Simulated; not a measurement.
# O2Sm2, PBE +U: a self-consistent calculation at fixed positions

Program: an electronic-structure code (development build), plane waves with its own PAW datasets. The cell matches entry 4124663 of the Crystallography Open Database, at 1.032 times its volume per atom.

## Input

Lengths are in Å, energies in eV and positions fractional. Keys for the starting density, mixing and convergence are left out.

```yaml
crystal:
  lattice:
    - [2.54246713, 5.08493426, 2.54246713]
    - [2.54246713, 0.0, 2.54246713]
    - [-2.54246713, 0.0, 2.54246713]
  atoms:
    - { symbol: O, position: [0.0, 0.5, 0.5] }
    - { symbol: O, position: [0.5, 0.5, 0.0] }
    - { symbol: Sm, position: [0.0, 0.0, 0.0], spin: 5.0 }
    - { symbol: Sm, position: [0.5, 0.0, 0.5], spin: 5.0 }
kpoints:
  mp_grid: { grid: [4, 6, 5], shift: [0.0, 0.0, 0.5] }
magnetization:
  spin_polarized: true
scf:
  occupations: { method: gaussian, width: 0.1095 }
hamiltonian:
  pseudopotentials: { kind: paw }
  xc: pbe
  hubbard: { projectors: atomic, sites: [{ species: Sm, l: f, u_eff: 4.1 }] }
basis:
  ecutwfc: 420
```

## Result

- Free energy: -17628.8591 eV per cell, -4407.2148 eV per atom (its zero depends on the PAW datasets)
- Energy extrapolated to zero smearing: -17628.8576 eV per cell
- Valence electrons: 44
- k-points at the start of the run: 62 (the crystal's symmetry wasn't imposed)
- Spin: collinear
- Total spin moment of the cell: about 12.0 μB

Electrons near each atom are the smooth valence density's integral over a sphere (radii in Å: O 0.95, Sm 1.40). The spheres may overlap, only waves up to 11 Å⁻¹ are summed, and the values aren't ionic charges. The spin moments are the program's own, from other spheres that don't overlap.

| Atom | Electrons | Spin moment, μB |
|---|---|---|
| O 1 | 5.64 | -0.09 |
| O 2 | 5.64 | -0.09 |
| Sm 3 | 13.91 | 5.67 |
| Sm 4 | 13.91 | 5.67 |

Long-wave Fourier components of the smooth valence density, as its integral over the cell times exp(-iG·r), in electrons:

| h k l | d, Å | Re | Im |
|---|---|---|---|
| 0 1 0 | 2.936 | 8.41 | 0.00 |
| 1 0 1 | 2.936 | 8.41 | 0.00 |
| 1 0 -1 | 2.936 | 8.41 | 0.00 |
| 2 1 0 | 2.936 | 8.41 | 0.00 |
| 1 1 1 | 2.542 | 23.0 | 0.00 |
| 1 1 -1 | 2.542 | 23.0 | 0.00 |
| 2 0 0 | 2.542 | 23.0 | 0.00 |
| 0 0 2 | 1.798 | 13.5 | 0.00 |
| 1 -1 1 | 1.798 | 13.5 | 0.00 |
| 1 -1 -1 | 1.798 | 13.5 | 0.00 |
| 2 2 0 | 1.798 | 13.5 | 0.00 |
| 3 1 1 | 1.798 | 13.5 | 0.00 |
| 3 1 -1 | 1.798 | 13.5 | 0.00 |
| 1 0 2 | 1.695 | 0.07 | 0.00 |

This state isn't known to be the ground state. An open f shell has many self-consistent states, and a run often ends in a higher one.
